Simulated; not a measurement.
# K2Gd2S4, r2SCAN +U: a self-consistent calculation at fixed positions

Program: an electronic-structure code (development build), plane waves with its own PAW datasets. The cell is a slab in vacuum. It was generated, and needn't be a real material.

## Input

Lengths are in Å, energies in eV and positions fractional. Keys for the starting density, mixing and convergence are left out.

```yaml
crystal:
  lattice:
    - [7.651149, 0.0, 0.0]
    - [-1.168519, -3.949, 0.0]
    - [0.0, 0.0, 23.12289154]
  atoms:
    - { symbol: K, position: [0.961079, 0.174813, 0.41286544], spin: 0.0 }
    - { symbol: K, position: [0.893053, 0.640137, 0.55412026], spin: 0.0 }
    - { symbol: Gd, position: [0.457607, 0.906434, 0.4795385], spin: 7.0 }
    - { symbol: Gd, position: [0.357951, 0.385885, 0.63239892], spin: 7.0 }
    - { symbol: S, position: [0.690438, 0.537144, 0.44389602], spin: 0.0 }
    - { symbol: S, position: [0.604167, 0.974589, 0.599392], spin: 0.0 }
    - { symbol: S, position: [0.284895, 0.812544, 0.36760108], spin: 0.0 }
    - { symbol: S, position: [0.184869, 0.267084, 0.51901684], spin: 0.0 }
kpoints:
  mp_grid: { grid: [3, 5, 1], shift: [0.5, 0.5, 0.0] }
magnetization:
  spin_polarized: true
scf:
  occupations: { method: fermi_dirac, width: 0.0166 }
hamiltonian:
  pseudopotentials: { kind: paw }
  xc: r2scan
  hubbard:
    projectors: all-electron-ortho-atomic
    sites: [{ species: Gd, l: f, u: 6.49, j: 0.5 }]
efield:
  axis: 3
  dipole_correction: true
basis:
  ecutwfc: 500
```

## Result

- Free energy: -25410.6208 eV per cell, -3176.3276 eV per atom (its zero depends on the PAW datasets)
- Energy extrapolated to zero smearing: -25410.6208 eV per cell
- Valence electrons: 78
- k-points at the start of the run: 8
- Spin: collinear
- Total spin moment of the cell: about 14.0 μB

Electrons near each atom are the smooth valence density's integral over a sphere (radii in Å: K 1.40, Gd 1.40, S 1.32). The spheres may overlap, only waves up to 11 Å⁻¹ are summed, and the values aren't ionic charges. The spin moments are the program's own, from other spheres that don't overlap.

| Atom | Electrons | Spin moment, μB |
|---|---|---|
| K 1 | 7.88 | -0.01 |
| K 2 | 7.88 | 0.00 |
| Gd 3 | 15.51 | 7.04 |
| Gd 4 | 15.50 | 7.19 |
| S 5 | 5.35 | -0.11 |
| S 6 | 5.32 | -0.05 |
| S 7 | 5.01 | -0.76 |
| S 8 | 5.31 | -0.08 |

Long-wave Fourier components of the smooth valence density, as its integral over the cell times exp(-iG·r), in electrons:

| h k l | d, Å | Re | Im |
|---|---|---|---|
| 0 0 1 | 23.123 | -65.8 | 6.84 |
| 0 0 2 | 11.561 | 36.7 | -7.78 |
| 0 0 3 | 7.708 | -7.57 | 1.62 |
| 1 0 0 | 7.337 | -16.8 | -11.6 |
| 1 0 1 | 6.993 | 17.9 | -0.68 |
| 1 0 -1 | 6.993 | 8.98 | 14.9 |
| 1 0 2 | 6.195 | -11.8 | 11.8 |
| 1 0 -2 | 6.195 | -0.23 | -7.28 |
| 0 0 4 | 5.781 | -7.90 | 7.58 |
| 1 0 3 | 5.314 | 3.50 | -11.8 |
| 1 0 -3 | 5.314 | -2.92 | -5.27 |
| 0 0 5 | 4.625 | 7.20 | -13.9 |
| 1 0 4 | 4.541 | 0.75 | -1.62 |
| 1 0 -4 | 4.541 | -1.94 | 14.1 |

This state isn't known to be the ground state.
